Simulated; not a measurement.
# Mn, a composed functional: a self-consistent calculation at fixed positions

Program: an electronic-structure code (development build), plane waves with its own PAW datasets. The cell matches entry 9008591 of the Crystallography Open Database, at 1.016 times its volume per atom.

## Input

Lengths are in Å, energies in eV and positions fractional. Keys for the starting density, mixing and convergence are left out.

```yaml
crystal:
  lattice:
    - [-1.54858, 1.54858, 1.54858]
    - [1.54858, -1.54858, 1.54858]
    - [1.54858, 1.54858, -1.54858]
  atoms:
    - { symbol: Mn, position: [0.0, 0.0, 0.0] }
kpoints:
  mp_grid: { grid: [5, 5, 5], shift: [0, 0, 0] }
magnetization:
  spin_polarized: false
scf:
  occupations: { method: fermi_dirac }
hamiltonian:
  pseudopotentials: { kind: paw }
  xc:
    exchange: pbe
    correlation: pbe
    exx: [{ coeff: 0.324, omega: 1.113 }, { coeff: 0.033 }]
basis:
  ecutwfc: 420
```

## Result

The hybrid ran on the mesh above. Its free energy and density were then corrected to a 8×8×8 mesh, by adding the change that a PBE run showed between the two meshes.

- Free energy: -3895.6601 eV per cell, -3895.6601 eV per atom (its zero depends on the PAW datasets)
- Valence electrons: 15
- k-points at the start of the run: 10
- Spin: not polarised

Electrons near each atom are the smooth valence density's integral over a sphere (radii in Å: Mn 1.40). The spheres may overlap, only waves up to 11 Å⁻¹ are summed, and the values aren't ionic charges.

| Atom | Electrons |
|---|---|
| Mn 1 | 14.31 |

Long-wave Fourier components of the smooth valence density, as its integral over the cell times exp(-iG·r), in electrons:

| h k l | d, Å | Re | Im |
|---|---|---|---|
| 0 0 1 | 2.190 | 8.09 | 0.00 |
| 0 1 0 | 2.190 | 8.09 | 0.00 |
| 0 1 -1 | 2.190 | 8.09 | 0.00 |
| 1 0 0 | 2.190 | 8.09 | 0.00 |
| 1 0 -1 | 2.190 | 8.09 | 0.00 |
| 1 -1 0 | 2.190 | 8.09 | 0.00 |
| 1 1 -1 | 1.549 | 5.38 | 0.00 |
| 1 -1 1 | 1.549 | 5.38 | 0.00 |
| 1 -1 -1 | 1.549 | 5.38 | 0.00 |
| 0 1 1 | 1.264 | 3.84 | 0.00 |
| 0 1 -2 | 1.264 | 3.84 | 0.00 |
| 0 2 -1 | 1.264 | 3.84 | 0.00 |
| 1 0 1 | 1.264 | 3.84 | 0.00 |
| 1 0 -2 | 1.264 | 3.84 | 0.00 |

This state isn't known to be the ground state.
